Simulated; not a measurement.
# Si2Cu2Er2, r2SCAN: a self-consistent calculation at fixed positions

Program: an electronic-structure code (development build), plane waves with its own PAW datasets. The cell matches entry 1542219 of the Crystallography Open Database, at 0.993 times its volume per atom.

## Input

Lengths are in Å, energies in eV and positions fractional. Keys for the starting density, mixing and convergence are left out.

```yaml
crystal:
  lattice:
    - [4.119496, 0.0, 0.0]
    - [-2.059748, 3.56759, 0.0]
    - [0.0, 0.0, 7.2822]
  atoms:
    - { symbol: Si, position: [0.3333, 0.6667, 0.75] }
    - { symbol: Si, position: [0.6666, 0.3333, 0.25] }
    - { symbol: Cu, position: [0.3333, 0.6667, 0.25] }
    - { symbol: Cu, position: [0.6666, 0.3333, 0.75] }
    - { symbol: Er, position: [0.0, 0.0, 0.0] }
    - { symbol: Er, position: [0.0, 0.0, 0.5] }
kpoints:
  mp_grid: { grid: [5, 5, 3], shift: [0.0, 0.0, 0.5] }
magnetization:
  spin_polarized: false
scf:
  occupations: { method: fermi_dirac, width: 0.0675 }
  lower_state_search: standard
hamiltonian:
  pseudopotentials: { kind: paw }
  xc: r2scan
basis:
  ecutwfc: 500
```

## Result

- Free energy: -38737.3782 eV per cell, -6456.2297 eV per atom (its zero depends on the PAW datasets)
- Energy extrapolated to zero smearing: -38737.1508 eV per cell
- Valence electrons: 90
- k-points at the start of the run: 18
- Spin: not polarised

Electrons near each atom are the smooth valence density's integral over a sphere (radii in Å: Si 1.40, Cu 1.40, Er 1.40). The spheres may overlap, only waves up to 11 Å⁻¹ are summed, and the values aren't ionic charges.

| Atom | Electrons |
|---|---|
| Si 1 | 3.54 |
| Si 2 | 3.54 |
| Cu 3 | 18.86 |
| Cu 4 | 18.86 |
| Er 5 | 20.01 |
| Er 6 | 20.01 |

Long-wave Fourier components of the smooth valence density, as its integral over the cell times exp(-iG·r), in electrons:

| h k l | d, Å | Re | Im |
|---|---|---|---|
| 0 0 2 | 3.641 | -2.52 | 0.00 |
| 0 1 0 | 3.568 | 14.8 | 0.00 |
| 1 0 0 | 3.568 | 14.8 | -0.01 |
| 1 -1 0 | 3.568 | 14.8 | -0.01 |
| 0 1 1 | 3.204 | 23.7 | 0.00 |
| 0 1 -1 | 3.204 | -23.7 | 0.00 |
| 1 0 1 | 3.204 | -23.7 | -0.01 |
| 1 0 -1 | 3.204 | 23.7 | 0.01 |
| 1 -1 1 | 3.204 | 23.7 | 0.01 |
| 1 -1 -1 | 3.204 | -23.7 | -0.01 |
| 0 1 2 | 2.548 | 39.8 | 0.00 |
| 0 1 -2 | 2.548 | 39.8 | 0.00 |
| 1 0 2 | 2.548 | 39.8 | 0.00 |
| 1 0 -2 | 2.548 | 39.8 | 0.00 |

This state isn't known to be the ground state.
